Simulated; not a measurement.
# Si2CaZn2, PBE: a self-consistent calculation at fixed positions

Program: an electronic-structure code (development build), plane waves with its own PAW datasets. The cell is a known structure type with other elements put in, at an estimated volume. It was generated, and needn't be a real material.

## Input

Lengths are in Å, energies in eV and positions fractional. Keys for the starting density, mixing and convergence are left out.

```yaml
crystal:
  lattice:
    - [0.0, 4.064775, 0.0]
    - [4.064775, 0.0, 0.0]
    - [2.032387, 2.032387, -5.030662]
  atoms:
    - { symbol: Si, position: [0.384, 0.384, 0.232] }
    - { symbol: Si, position: [0.616, 0.616, 0.768] }
    - { symbol: Ca, position: [0.0, 0.0, 0.0] }
    - { symbol: Zn, position: [0.75, 0.25, 0.5] }
    - { symbol: Zn, position: [0.25, 0.75, 0.5] }
kpoints:
  mp_grid: { grid: [5, 5, 4], shift: [0.5, 0.5, 0.0] }
magnetization:
  spin_polarized: false
scf:
  occupations: { method: fermi_dirac }
  lower_state_search: "off"
hamiltonian:
  pseudopotentials: { kind: paw }
  xc: pbe
basis:
  ecutwfc: 420
```

## Result

- Free energy: -9727.7828 eV per cell, -1945.5566 eV per atom (its zero depends on the PAW datasets)
- Energy extrapolated to zero smearing: -9727.7607 eV per cell
- Valence electrons: 42
- k-points at the start of the run: 33
- Spin: not polarised

Electrons near each atom are the smooth valence density's integral over a sphere (radii in Å: Si 1.40, Ca 1.40, Zn 1.40). The spheres may overlap, only waves up to 11 Å⁻¹ are summed, and the values aren't ionic charges.

| Atom | Electrons |
|---|---|
| Si 1 | 3.63 |
| Si 2 | 3.63 |
| Ca 3 | 8.57 |
| Zn 4 | 11.59 |
| Zn 5 | 11.59 |

Long-wave Fourier components of the smooth valence density, as its integral over the cell times exp(-iG·r), in electrons:

| h k l | d, Å | Re | Im |
|---|---|---|---|
| 0 0 1 | 5.031 | -12.4 | 0.00 |
| 0 1 0 | 3.769 | 3.92 | 0.00 |
| 0 1 1 | 3.769 | 3.92 | 0.00 |
| 1 0 0 | 3.769 | 3.92 | 0.00 |
| 1 0 1 | 3.769 | 3.92 | 0.00 |
| 1 -1 0 | 2.874 | -9.23 | 0.00 |
| 1 1 1 | 2.874 | -9.21 | 0.00 |
| 0 1 2 | 2.587 | 5.69 | 0.00 |
| 0 1 -1 | 2.587 | 5.68 | 0.00 |
| 1 0 2 | 2.587 | 5.69 | 0.00 |
| 1 0 -1 | 2.587 | 5.68 | 0.00 |
| 0 0 2 | 2.515 | 18.7 | 0.00 |
| 1 -1 1 | 2.496 | 19.9 | 0.00 |
| 1 -1 -1 | 2.496 | 19.9 | 0.00 |

This state isn't known to be the ground state.
